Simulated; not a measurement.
# Na4Mg2Pb2, r2SCAN: a self-consistent calculation at fixed positions

Program: an electronic-structure code (development build), plane waves with its own PAW datasets. The cell matches entry 4338303 of the Crystallography Open Database, at 0.988 times its volume per atom.

## Input

Lengths are in Å, energies in eV and positions fractional. Keys for the starting density, mixing and convergence are left out.

```yaml
crystal:
  lattice:
    - [5.0897, 0.0, 0.0]
    - [-2.54485, 4.40781, 0.0]
    - [0.0, 0.0, 10.130595]
  atoms:
    - { symbol: Na, position: [0.3333, 0.6667, 0.5808] }
    - { symbol: Na, position: [0.6666, 0.3333, 0.0808] }
    - { symbol: Na, position: [0.3333, 0.6667, 0.9192] }
    - { symbol: Na, position: [0.6667, 0.3334, 0.4192] }
    - { symbol: Mg, position: [0.0, 0.0, 0.25] }
    - { symbol: Mg, position: [0.0, 0.0, 0.75] }
    - { symbol: Pb, position: [0.3333, 0.6667, 0.25] }
    - { symbol: Pb, position: [0.6666, 0.3333, 0.75] }
kpoints:
  mp_grid: { grid: [4, 4, 2], shift: [0.0, 0.0, 0.0] }
magnetization:
  spin_polarized: false
scf:
  occupations: { method: fermi_dirac }
  lower_state_search: "off"
hamiltonian:
  pseudopotentials: { kind: paw }
  xc: r2scan
basis:
  ecutwfc: 500
```

## Result

- Free energy: -33650.7883 eV per cell, -4206.3485 eV per atom (its zero depends on the PAW datasets)
- Energy extrapolated to zero smearing: -33650.7730 eV per cell
- Valence electrons: 84
- k-points at the start of the run: 20
- Spin: not polarised

Electrons near each atom are the smooth valence density's integral over a sphere (radii in Å: Na 1.40, Mg 1.40, Pb 1.40). The spheres may overlap, only waves up to 11 Å⁻¹ are summed, and the values aren't ionic charges.

| Atom | Electrons |
|---|---|
| Na 1 | 8.24 |
| Na 2 | 8.24 |
| Na 3 | 8.24 |
| Na 4 | 8.24 |
| Mg 5 | 8.82 |
| Mg 6 | 8.82 |
| Pb 7 | 12.19 |
| Pb 8 | 12.19 |

Long-wave Fourier components of the smooth valence density, as its integral over the cell times exp(-iG·r), in electrons:

| h k l | d, Å | Re | Im |
|---|---|---|---|
| 0 0 2 | 5.065 | -22.9 | 0.00 |
| 0 1 0 | 4.408 | -9.18 | 0.00 |
| 1 0 0 | 4.408 | -9.19 | -0.01 |
| 1 -1 0 | 4.408 | -9.19 | -0.01 |
| 0 1 1 | 4.042 | 4.61 | 0.00 |
| 0 1 -1 | 4.042 | -4.60 | 0.00 |
| 1 0 1 | 4.042 | -4.60 | -0.01 |
| 1 0 -1 | 4.042 | 4.60 | 0.00 |
| 1 -1 1 | 4.042 | 4.60 | 0.00 |
| 1 -1 -1 | 4.042 | -4.60 | 0.00 |
| 0 1 2 | 3.325 | -13.7 | 0.00 |
| 0 1 -2 | 3.325 | -13.7 | 0.00 |
| 1 0 2 | 3.325 | -13.7 | 0.00 |
| 1 0 -2 | 3.325 | -13.7 | 0.00 |

This state isn't known to be the ground state.
